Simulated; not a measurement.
# Zn2Hg2O4, r2SCAN: a self-consistent calculation at fixed positions

Program: an electronic-structure code (development build), plane waves with its own PAW datasets. The cell is disordered. It was generated, and needn't be a real material.

## Input

Lengths are in Å, energies in eV and positions fractional. Keys for the starting density, mixing and convergence are left out.

```yaml
crystal:
  lattice:
    - [5.300598, -0.51361, 0.213057]
    - [-0.088921, 4.769058, 0.982081]
    - [0.616628, 0.296797, 4.272332]
  atoms:
    - { symbol: Zn, position: [0.791074, 0.151545, 0.714433] }
    - { symbol: Zn, position: [0.392974, 0.061678, 0.432961] }
    - { symbol: Hg, position: [0.243769, 0.47174, 0.722956] }
    - { symbol: Hg, position: [0.760791, 0.710552, 0.437898] }
    - { symbol: O, position: [0.962071, 0.754694, 0.900011] }
    - { symbol: O, position: [0.834626, 0.360607, 0.119834] }
    - { symbol: O, position: [0.364453, 0.032295, 0.948464] }
    - { symbol: O, position: [0.182349, 0.673336, 0.196821] }
kpoints:
  mp_grid: { grid: [4, 4, 5], shift: [0.0, 0.0, 0.5] }
magnetization:
  spin_polarized: false
scf:
  occupations: { method: fermi_dirac }
  lower_state_search: "off"
hamiltonian:
  pseudopotentials: { kind: paw }
  xc: r2scan
basis:
  ecutwfc: 500
```

## Result

- Free energy: -36568.3767 eV per cell, -4571.0471 eV per atom (its zero depends on the PAW datasets)
- Energy extrapolated to zero smearing: -36568.3164 eV per cell
- Valence electrons: 88
- k-points at the start of the run: 42
- Spin: not polarised

Electrons near each atom are the smooth valence density's integral over a sphere (radii in Å: Zn 1.40, Hg 1.40, O 0.95). The spheres may overlap, only waves up to 11 Å⁻¹ are summed, and the values aren't ionic charges.

| Atom | Electrons |
|---|---|
| Zn 1 | 11.13 |
| Zn 2 | 11.06 |
| Hg 3 | 18.63 |
| Hg 4 | 18.63 |
| O 5 | 5.49 |
| O 6 | 5.46 |
| O 7 | 5.52 |
| O 8 | 5.45 |

Long-wave Fourier components of the smooth valence density, as its integral over the cell times exp(-iG·r), in electrons:

| h k l | d, Å | Re | Im |
|---|---|---|---|
| 1 0 0 | 5.181 | 2.96 | 0.55 |
| 0 1 0 | 4.638 | -5.22 | 5.62 |
| 0 0 1 | 4.080 | -13.2 | 11.0 |
| 1 -1 0 | 3.765 | -5.50 | -0.50 |
| 0 1 1 | 3.624 | 10.9 | -10.9 |
| 1 0 1 | 3.595 | 15.9 | -4.83 |
| 1 1 0 | 3.212 | -16.1 | 12.0 |
| 1 1 1 | 3.062 | -2.67 | 8.22 |
| 1 0 -1 | 2.920 | 1.43 | -10.3 |
| 1 -1 -1 | 2.885 | 7.20 | -1.63 |
| 0 1 -1 | 2.702 | -12.1 | -0.94 |
| 1 -1 1 | 2.662 | -28.3 | 0.05 |
| 2 0 0 | 2.591 | -28.1 | 18.1 |
| 2 -1 0 | 2.432 | 3.98 | 12.8 |

This state isn't known to be the ground state.
